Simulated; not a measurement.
# Np8, PBE with spin-orbit coupling: a self-consistent calculation at fixed positions

Program: an electronic-structure code (development build), plane waves with its own PAW datasets. The cell matches entry 9008585 of the Crystallography Open Database, at 1.000 times its volume per atom.

## Input

Lengths are in Å, energies in eV and positions fractional. Keys for the starting density, mixing and convergence are left out.

```yaml
crystal:
  lattice:
    - [4.723, 0.0, 0.0]
    - [0.0, 4.887, 0.0]
    - [0.0, 0.0, 6.663]
  atoms:
    - { symbol: Np, position: [0.25, 0.208, 0.036] }
    - { symbol: Np, position: [0.25, 0.292, 0.536] }
    - { symbol: Np, position: [0.75, 0.792, 0.964] }
    - { symbol: Np, position: [0.75, 0.708, 0.464] }
    - { symbol: Np, position: [0.25, 0.842, 0.319] }
    - { symbol: Np, position: [0.25, 0.658, 0.819] }
    - { symbol: Np, position: [0.75, 0.158, 0.681] }
    - { symbol: Np, position: [0.75, 0.342, 0.181] }
kpoints:
  mp_grid: { grid: [4, 4, 3], shift: [0.0, 0.0, 0.0] }
magnetization:
  noncollinear: true
  spin_orbit: true
scf:
  occupations: { method: fermi_dirac, width: 0.0471 }
hamiltonian:
  pseudopotentials: { kind: paw_fr }
  xc: pbe
basis:
  ecutwfc: 420
```

## Result

- Free energy: -117247.4679 eV per cell, -14655.9335 eV per atom (its zero depends on the PAW datasets)
- Energy extrapolated to zero smearing: -117247.3905 eV per cell
- Valence electrons: 120
- k-points at the start of the run: 18
- Spin: spinor wavefunctions, with every site's spin moment under 0.01 μB

Electrons near each atom are the smooth valence density's integral over a sphere (radii in Å: Np 1.40). The spheres may overlap, only waves up to 11 Å⁻¹ are summed, and the values aren't ionic charges.

| Atom | Electrons |
|---|---|
| Np 1 | 13.03 |
| Np 2 | 13.03 |
| Np 3 | 13.03 |
| Np 4 | 13.03 |
| Np 5 | 12.97 |
| Np 6 | 12.97 |
| Np 7 | 12.97 |
| Np 8 | 12.97 |

Long-wave Fourier components of the smooth valence density, as the integral over the cell of the density times exp(-iG·r), in electrons:

| h k l | d, Å | Re | Im |
|---|---|---|---|
| 0 1 1 | 3.941 | 0.93 | 0.00 |
| 0 1 -1 | 3.941 | 0.93 | 0.00 |
| 1 1 0 | 3.396 | -4.05 | 0.00 |
| 1 -1 0 | 3.396 | 4.05 | 0.00 |
| 0 0 2 | 3.332 | 7.65 | 0.00 |
| 1 1 1 | 3.026 | -14.9 | 0.00 |
| 1 1 -1 | 3.026 | 14.9 | 0.00 |
| 1 -1 1 | 3.026 | -14.9 | 0.00 |
| 1 -1 -1 | 3.026 | 14.9 | 0.00 |
| 0 1 2 | 2.753 | -24.4 | 0.00 |
| 0 1 -2 | 2.753 | 24.4 | 0.00 |
| 1 0 2 | 2.722 | 7.06 | 0.00 |
| 1 0 -2 | 2.722 | -7.06 | 0.00 |
| 0 2 0 | 2.443 | -22.6 | 0.00 |

This state isn't known to be the ground state. An open f shell has many self-consistent states, and a run often ends in a higher one.
